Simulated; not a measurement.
# Sb2Tm6FeHo2O2Cl2, LDA: a self-consistent calculation at fixed positions

Program: an electronic-structure code (development build), plane waves with its own PAW datasets. The cell is a stack of two films. It was generated, and needn't be a real material.

## Input

Lengths are in Å, energies in eV and positions fractional. Keys for the starting density, mixing and convergence are left out.

```yaml
crystal:
  lattice:
    - [3.984061, -0.064719, 0.088646]
    - [-0.126588, 7.710117, 0.199628]
    - [0.247578, 0.285046, 11.264628]
  atoms:
    - { symbol: Sb, position: [0.575248, 0.792255, 0.362542] }
    - { symbol: Sb, position: [0.56165, 0.289807, 0.138922] }
    - { symbol: Tm, position: [0.545417, 0.545348, 0.573864] }
    - { symbol: Tm, position: [0.570677, 0.184985, 0.410895] }
    - { symbol: Tm, position: [0.571479, 0.683715, 0.089377] }
    - { symbol: Tm, position: [0.062258, 0.884579, 0.561677] }
    - { symbol: Tm, position: [0.058515, 0.991939, 0.172868] }
    - { symbol: Tm, position: [0.060883, 0.514308, 0.319868] }
    - { symbol: Fe, position: [0.097038, 0.295965, 0.58061] }
    - { symbol: Ho, position: [0.274129, 0.767622, 0.823807] }
    - { symbol: Ho, position: [0.80619, 0.37366, 0.861813] }
    - { symbol: O, position: [0.299727, 0.500417, 0.916816] }
    - { symbol: O, position: [0.774353, 0.636458, 0.773324] }
    - { symbol: Cl, position: [0.286465, 0.081447, 0.952074] }
    - { symbol: Cl, position: [0.761874, 0.040665, 0.737759] }
kpoints:
  mp_grid: { grid: [5, 3, 2], shift: [0.5, 0.0, 0.0] }
magnetization:
  spin_polarized: false
scf:
  occupations: { method: fermi_dirac }
  lower_state_search: "off"
hamiltonian:
  pseudopotentials: { kind: paw }
  xc: lda
basis:
  ecutwfc: 420
```

## Result

- Free energy: -118590.6104 eV per cell, -7906.0407 eV per atom (its zero depends on the PAW datasets)
- Energy extrapolated to zero smearing: -118588.8529 eV per cell
- Valence electrons: 252
- k-points at the start of the run: 16
- Spin: not polarised

Electrons near each atom are the smooth valence density's integral over a sphere (radii in Å: Sb 1.40, Tm 1.40, Fe 1.40, Ho 1.40, O 0.95, Cl 1.28). The spheres may overlap, only waves up to 11 Å⁻¹ are summed, and the values aren't ionic charges.

| Atom | Electrons |
|---|---|
| Sb 1 | 13.40 |
| Sb 2 | 13.26 |
| Tm 3 | 21.02 |
| Tm 4 | 20.94 |
| Tm 5 | 20.90 |
| Tm 6 | 20.99 |
| Tm 7 | 20.98 |
| Tm 8 | 20.93 |
| Fe 9 | 15.44 |
| Ho 10 | 19.08 |
| Ho 11 | 19.01 |
| O 12 | 5.58 |
| O 13 | 5.61 |
| Cl 14 | 6.24 |
| Cl 15 | 6.22 |

Long-wave Fourier components of the smooth valence density, as its integral over the cell times exp(-iG·r), in electrons:

| h k l | d, Å | Re | Im |
|---|---|---|---|
| 0 0 1 | 11.245 | -19.4 | -8.58 |
| 0 1 0 | 7.699 | -18.2 | 13.6 |
| 0 1 1 | 6.513 | -8.11 | -4.60 |
| 0 1 -1 | 6.204 | 5.46 | 19.6 |
| 0 0 2 | 5.622 | 5.96 | -2.43 |
| 0 1 2 | 4.658 | 7.59 | -26.0 |
| 0 1 -2 | 4.432 | -10.2 | 7.42 |
| 1 0 0 | 3.979 | -7.00 | 1.50 |
| 0 2 0 | 3.850 | -5.94 | 6.04 |
| 1 0 1 | 3.806 | -4.35 | 9.95 |
| 0 0 3 | 3.748 | -38.7 | 11.9 |
| 0 2 1 | 3.702 | -24.9 | -14.3 |
| 1 0 -1 | 3.699 | -12.3 | -5.63 |
| 1 -1 0 | 3.586 | 5.16 | -10.5 |

This state isn't known to be the ground state.
